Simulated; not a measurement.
# SmTe, PBE: a self-consistent calculation at fixed positions

Program: an electronic-structure code (development build), plane waves with its own PAW datasets. The cell is a known structure type with other elements put in, at an estimated volume. It was generated, and needn't be a real material.

## Input

Lengths are in Å, energies in eV and positions fractional. Keys for the starting density, mixing and convergence are left out.

```yaml
crystal:
  lattice:
    - [0.0, 3.37632682, 3.37632682]
    - [3.37632682, 0.0, 3.37632682]
    - [3.37632682, 3.37632682, 0.0]
  atoms:
    - { symbol: Sm, position: [0.0, 0.0, 0.0], spin: 5.0 }
    - { symbol: Te, position: [0.5, 0.5, 0.5] }
kpoints:
  mp_grid: { grid: [5, 5, 5], shift: [0.0, 0.0, 0.0] }
magnetization:
  spin_polarized: true
scf:
  occupations: { method: fermi_dirac }
hamiltonian:
  pseudopotentials: { kind: paw }
  xc: pbe
basis:
  ecutwfc: 420
```

## Result

- Free energy: -15227.8250 eV per cell, -7613.9125 eV per atom (its zero depends on the PAW datasets)
- Energy extrapolated to zero smearing: -15227.7014 eV per cell
- Valence electrons: 32
- k-points at the start of the run: 63 (the crystal's symmetry wasn't imposed)
- Spin: collinear
- Total spin moment of the cell: about 6.0 μB

Electrons near each atom are the smooth valence density's integral over a sphere (radii in Å: Sm 1.40, Te 1.40). The spheres may overlap, only waves up to 11 Å⁻¹ are summed, and the values aren't ionic charges. The spin moments are the program's own, from other spheres that don't overlap.

| Atom | Electrons | Spin moment, μB |
|---|---|---|
| Sm 1 | 13.69 | 5.83 |
| Te 2 | 14.18 | -0.06 |

Long-wave Fourier components of the smooth valence density, as its integral over the cell times exp(-iG·r), in electrons:

| h k l | d, Å | Re | Im |
|---|---|---|---|
| 0 0 1 | 3.899 | -0.73 | 0.00 |
| 0 1 0 | 3.899 | -0.73 | 0.00 |
| 1 0 0 | 3.899 | -0.73 | 0.00 |
| 1 1 1 | 3.899 | -0.73 | 0.00 |
| 0 1 1 | 3.376 | 20.1 | 0.00 |
| 1 0 1 | 3.376 | 20.1 | 0.00 |
| 1 1 0 | 3.376 | 20.1 | 0.00 |
| 0 1 -1 | 2.387 | 14.3 | 0.00 |
| 1 0 -1 | 2.387 | 14.3 | 0.00 |
| 1 1 2 | 2.387 | 14.3 | 0.00 |
| 1 2 1 | 2.387 | 14.3 | 0.00 |
| 1 -1 0 | 2.387 | 14.3 | 0.00 |
| 2 1 1 | 2.387 | 14.3 | 0.00 |
| 1 1 -1 | 2.036 | -0.59 | 0.00 |

This state isn't known to be the ground state. An open f shell has many self-consistent states, and a run often ends in a higher one.
